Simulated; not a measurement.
# Pd2As2Te7, r2SCAN: a self-consistent calculation at fixed positions

Program: an electronic-structure code (development build), plane waves with its own PAW datasets. The cell is a known structure type with other elements put in, then strained and with its atoms displaced. It was generated, and needn't be a real material.

## Input

Lengths are in Å, energies in eV and positions fractional. Keys for the starting density, mixing and convergence are left out.

```yaml
crystal:
  lattice:
    - [4.982863, 5.792196, 0.037686]
    - [4.793585, -5.629877, 0.035691]
    - [2.267769, 0.037335, -6.195528]
  atoms:
    - { symbol: Pd, position: [0.308454, 0.679844, 0.512374] }
    - { symbol: Pd, position: [0.683037, 0.315666, 0.50255] }
    - { symbol: As, position: [0.194908, 0.211054, 0.104594] }
    - { symbol: As, position: [0.811093, 0.796236, 0.905202] }
    - { symbol: Te, position: [0.00377, 0.99666, 0.013707] }
    - { symbol: Te, position: [0.402549, 0.403814, 0.754415] }
    - { symbol: Te, position: [0.606206, 0.609882, 0.234698] }
    - { symbol: Te, position: [0.398248, 0.057183, 0.313704] }
    - { symbol: Te, position: [0.949104, 0.614463, 0.687007] }
    - { symbol: Te, position: [0.616643, 0.936662, 0.694213] }
    - { symbol: Te, position: [0.05451, 0.387967, 0.298131] }
kpoints:
  mp_grid: { grid: [3, 3, 3], shift: [0.0, 0.0, 0.0] }
magnetization:
  spin_polarized: false
scf:
  occupations: { method: fermi_dirac, width: 0.0956 }
  lower_state_search: "off"
hamiltonian:
  pseudopotentials: { kind: paw }
  xc: r2scan
basis:
  ecutwfc: 500
```

## Result

- Free energy: -72658.1246 eV per cell, -6605.2841 eV per atom (its zero depends on the PAW datasets)
- Energy extrapolated to zero smearing: -72657.9849 eV per cell
- Valence electrons: 178
- k-points at the start of the run: 14
- Spin: not polarised

Electrons near each atom are the smooth valence density's integral over a sphere (radii in Å: Pd 1.40, As 1.40, Te 1.40). The spheres may overlap, only waves up to 11 Å⁻¹ are summed, and the values aren't ionic charges.

| Atom | Electrons |
|---|---|
| Pd 1 | 17.25 |
| Pd 2 | 17.20 |
| As 3 | 14.75 |
| As 4 | 14.76 |
| Te 5 | 14.53 |
| Te 6 | 14.18 |
| Te 7 | 14.20 |
| Te 8 | 14.06 |
| Te 9 | 14.18 |
| Te 10 | 14.11 |
| Te 11 | 14.26 |

Long-wave Fourier components of the smooth valence density, as its integral over the cell times exp(-iG·r), in electrons:

| h k l | d, Å | Re | Im |
|---|---|---|---|
| 1 0 0 | 7.277 | -6.57 | 0.49 |
| 0 1 0 | 7.058 | -9.92 | 1.59 |
| 0 0 1 | 6.212 | -14.6 | -0.48 |
| 1 -1 0 | 5.709 | 18.2 | 0.56 |
| 1 0 1 | 5.503 | 9.12 | -1.31 |
| 0 1 1 | 5.407 | 3.28 | -1.17 |
| 1 1 0 | 4.601 | -17.4 | 2.60 |
| 1 1 1 | 4.490 | -63.2 | 1.57 |
| 1 0 -1 | 4.204 | 46.6 | 2.28 |
| 1 -1 1 | 4.204 | 60.6 | -0.29 |
| 1 -1 -1 | 4.203 | 59.0 | 2.11 |
| 0 1 -1 | 4.161 | 47.8 | 2.26 |
| 2 0 0 | 3.638 | 3.13 | -2.05 |
| 2 0 1 | 3.583 | -13.5 | -1.98 |

This state isn't known to be the ground state.
